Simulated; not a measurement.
# IrCe2In8, PBEsol: a self-consistent calculation at fixed positions

Program: an electronic-structure code (development build), plane waves with its own PAW datasets. The cell is strained, with displaced atoms. It was generated, and needn't be a real material.

## Input

Lengths are in Å, energies in eV and positions fractional. Keys for the starting density, mixing and convergence are left out.

```yaml
crystal:
  lattice:
    - [4.573533, 0.082659, -0.015015]
    - [0.082659, 4.722641, -0.056316]
    - [-0.0392, -0.14703, 12.33446]
  atoms:
    - { symbol: Ir, position: [0.008383, 0.008911, 0.504735] }
    - { symbol: Ce, position: [0.997476, 0.998172, 0.81134] }
    - { symbol: Ce, position: [0.994931, 0.005677, 0.199299] }
    - { symbol: In, position: [0.491952, 0.999303, 0.002691] }
    - { symbol: In, position: [0.008817, 0.499688, 0.998202] }
    - { symbol: In, position: [0.002672, 0.504689, 0.619951] }
    - { symbol: In, position: [0.479156, 0.997527, 0.617291] }
    - { symbol: In, position: [0.008456, 0.494731, 0.381915] }
    - { symbol: In, position: [0.493246, 0.992457, 0.384972] }
    - { symbol: In, position: [0.505436, 0.50537, 0.809084] }
    - { symbol: In, position: [0.508993, 0.493685, 0.193974] }
kpoints:
  mp_grid: { grid: [4, 4, 2], shift: [0.5, 0.5, 0.5] }
magnetization:
  spin_polarized: false
scf:
  occupations: { method: fermi_dirac }
  lower_state_search: "off"
hamiltonian:
  pseudopotentials: { kind: paw }
  xc: pbesol
basis:
  ecutwfc: 420
```

## Result

- Free energy: -68976.3101 eV per cell, -6270.5736 eV per atom (its zero depends on the PAW datasets)
- Energy extrapolated to zero smearing: -68976.0676 eV per cell
- Valence electrons: 145
- k-points at the start of the run: 16
- Spin: not polarised

Electrons near each atom are the smooth valence density's integral over a sphere (radii in Å: Ir 1.40, Ce 1.40, In 1.40). The spheres may overlap, only waves up to 11 Å⁻¹ are summed, and the values aren't ionic charges.

| Atom | Electrons |
|---|---|
| Ir 1 | 16.07 |
| Ce 2 | 9.36 |
| Ce 3 | 9.36 |
| In 4 | 11.47 |
| In 5 | 11.46 |
| In 6 | 11.55 |
| In 7 | 11.62 |
| In 8 | 11.54 |
| In 9 | 11.59 |
| In 10 | 11.49 |
| In 11 | 11.49 |

Long-wave Fourier components of the smooth valence density, as its integral over the cell times exp(-iG·r), in electrons:

| h k l | d, Å | Re | Im |
|---|---|---|---|
| 0 0 1 | 12.332 | -11.8 | 0.31 |
| 0 0 2 | 6.166 | 10.4 | 0.21 |
| 0 1 0 | 4.719 | 9.13 | -0.40 |
| 1 0 0 | 4.571 | 8.88 | -2.91 |
| 0 1 -1 | 4.443 | -14.1 | 0.23 |
| 0 1 1 | 4.373 | -16.4 | 0.31 |
| 1 0 -1 | 4.295 | -15.4 | 1.24 |
| 1 0 1 | 4.278 | -14.0 | 2.42 |
| 0 0 3 | 4.111 | 0.19 | 2.25 |
| 0 1 -2 | 3.791 | 17.0 | 0.43 |
| 0 1 2 | 3.705 | 16.1 | -1.28 |
| 1 0 -2 | 3.683 | 15.6 | -2.71 |
| 1 0 2 | 3.662 | 14.9 | -2.51 |
| 1 1 0 | 3.343 | -11.3 | -3.19 |

This state isn't known to be the ground state.
